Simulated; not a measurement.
# Os2LuSi2, PBE: a self-consistent calculation at fixed positions

Program: an electronic-structure code (development build), plane waves with its own PAW datasets. The cell is strained, with displaced atoms. It was generated, and needn't be a real material.

## Input

Lengths are in Å, energies in eV and positions fractional. Keys for the starting density, mixing and convergence are left out.

```yaml
crystal:
  lattice:
    - [-0.065668, 4.137177, -0.119703]
    - [4.266933, -0.065668, -0.073963]
    - [2.186571, 2.174838, -5.132883]
  atoms:
    - { symbol: Os, position: [0.749889, 0.240734, 0.497432] }
    - { symbol: Os, position: [0.238283, 0.734516, 0.514828] }
    - { symbol: Lu, position: [0.985364, 0.013869, 0.99362] }
    - { symbol: Si, position: [0.385859, 0.375555, 0.257584] }
    - { symbol: Si, position: [0.635012, 0.65257, 0.733699] }
kpoints:
  mp_grid: { grid: [5, 5, 4], shift: [0.0, 0.0, 0.5] }
magnetization:
  spin_polarized: false
scf:
  occupations: { method: fermi_dirac }
  lower_state_search: "off"
hamiltonian:
  pseudopotentials: { kind: paw }
  xc: pbe
basis:
  ecutwfc: 420
```

## Result

- Free energy: -38775.8629 eV per cell, -7755.1726 eV per atom (its zero depends on the PAW datasets)
- Energy extrapolated to zero smearing: -38775.8134 eV per cell
- Valence electrons: 65
- k-points at the start of the run: 50
- Spin: not polarised

Electrons near each atom are the smooth valence density's integral over a sphere (radii in Å: Os 1.40, Lu 1.40, Si 1.40). The spheres may overlap, only waves up to 11 Å⁻¹ are summed, and the values aren't ionic charges.

| Atom | Electrons |
|---|---|
| Os 1 | 15.06 |
| Os 2 | 15.06 |
| Lu 3 | 22.73 |
| Si 4 | 3.86 |
| Si 5 | 4.09 |

Long-wave Fourier components of the smooth valence density, as its integral over the cell times exp(-iG·r), in electrons:

| h k l | d, Å | Re | Im |
|---|---|---|---|
| 0 0 1 | 5.027 | -5.03 | 1.86 |
| 0 1 1 | 3.977 | 16.0 | -0.80 |
| 1 0 1 | 3.900 | 17.3 | 2.67 |
| 0 1 0 | 3.876 | 16.5 | -1.52 |
| 1 0 0 | 3.746 | 17.4 | 1.97 |
| 1 -1 0 | 3.016 | 0.79 | 3.89 |
| 1 1 1 | 2.919 | 1.18 | -0.91 |
| 0 1 2 | 2.682 | 18.6 | -0.15 |
| 1 0 2 | 2.679 | 15.8 | 2.77 |
| 1 -1 1 | 2.606 | 30.4 | 2.16 |
| 1 1 2 | 2.599 | 30.8 | 1.95 |
| 0 1 -1 | 2.590 | 17.6 | -1.98 |
| 1 -1 -1 | 2.568 | 30.4 | 2.12 |
| 1 0 -1 | 2.533 | 14.8 | 0.59 |

This state isn't known to be the ground state.
